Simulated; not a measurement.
# PbNiF6, PBE +U: a self-consistent calculation at fixed positions

Program: an electronic-structure code (development build), plane waves with its own PAW datasets. The cell is strained, with displaced atoms. It was generated, and needn't be a real material.

## Input

Lengths are in Å, energies in eV and positions fractional. Keys for the starting density, mixing and convergence are left out.

```yaml
crystal:
  lattice:
    - [2.725874, 4.654855, 0.007459]
    - [-2.429805, 4.483919, 0.083893]
    - [-0.167153, -2.999013, 4.468825]
  atoms:
    - { symbol: Pb, position: [0.51556, 0.505525, 0.500783] }
    - { symbol: Ni, position: [0.991642, 0.018012, 0.009864], spin: 2.0 }
    - { symbol: F, position: [0.239201, 0.606145, 0.776367] }
    - { symbol: F, position: [0.925891, 0.242304, 0.728122] }
    - { symbol: F, position: [0.642916, 0.921195, 0.776649] }
    - { symbol: F, position: [0.74226, 0.417844, 0.251495] }
    - { symbol: F, position: [0.096637, 0.77389, 0.279044] }
    - { symbol: F, position: [0.362825, 0.083244, 0.2348] }
kpoints:
  mp_grid: { grid: [4, 4, 4], shift: [0.0, 0.0, 0.0] }
magnetization:
  spin_polarized: true
  magnetic_field: -14.54
scf:
  occupations: { method: fermi_dirac }
hamiltonian:
  pseudopotentials: { kind: paw }
  xc: pbe
  hubbard: { projectors: atomic, sites: [{ species: Ni, l: d, u_eff: 4.36 }] }
basis:
  ecutwfc: 420
```

## Result

- Free energy: -22592.5680 eV per cell, -2824.0710 eV per atom (its zero depends on the PAW datasets)
- Energy extrapolated to zero smearing: -22592.5678 eV per cell
- Valence electrons: 74
- k-points at the start of the run: 36
- Spin: collinear
- Total spin moment of the cell: about -2.0 μB

Electrons near each atom are the smooth valence density's integral over a sphere (radii in Å: Pb 1.40, Ni 1.38, F 0.96). The spheres may overlap, only waves up to 11 Å⁻¹ are summed, and the values aren't ionic charges. The spin moments are the program's own, from other spheres that don't overlap.

| Atom | Electrons | Spin moment, μB |
|---|---|---|
| Pb 1 | 12.15 | -0.01 |
| Ni 2 | 17.86 | -1.65 |
| F 3 | 6.65 | -0.04 |
| F 4 | 6.71 | -0.03 |
| F 5 | 6.72 | -0.03 |
| F 6 | 6.73 | -0.03 |
| F 7 | 6.71 | -0.03 |
| F 8 | 6.69 | -0.03 |

Eigenvalues of the Hubbard occupation matrices (spin up; spin down):

- Ni 2 3d: 0.14 0.21 0.99 0.99 1.00; 0.98 0.99 1.00 1.00 1.00

Long-wave Fourier components of the smooth valence density, as its integral over the cell times exp(-iG·r), in electrons:

| h k l | d, Å | Re | Im |
|---|---|---|---|
| 0 0 1 | 4.497 | 6.04 | -0.97 |
| 1 0 0 | 4.343 | 8.38 | 1.08 |
| 1 1 -1 | 4.292 | 8.53 | 3.10 |
| 0 1 0 | 4.194 | 7.26 | -0.78 |
| 1 0 -1 | 3.838 | 24.2 | -0.98 |
| 1 1 0 | 3.818 | 25.9 | -2.65 |
| 0 1 -1 | 3.602 | 24.0 | -0.40 |
| 0 1 1 | 2.717 | 19.0 | -1.98 |
| 1 0 1 | 2.701 | 14.2 | -0.02 |
| 2 1 -1 | 2.697 | -0.30 | -0.38 |
| 1 1 -2 | 2.684 | 22.0 | -0.01 |
| 1 -1 0 | 2.573 | 6.94 | 0.99 |
| 1 2 -1 | 2.545 | 6.01 | -1.54 |
| 1 0 -2 | 2.346 | 3.01 | 2.82 |

This state isn't known to be the ground state.
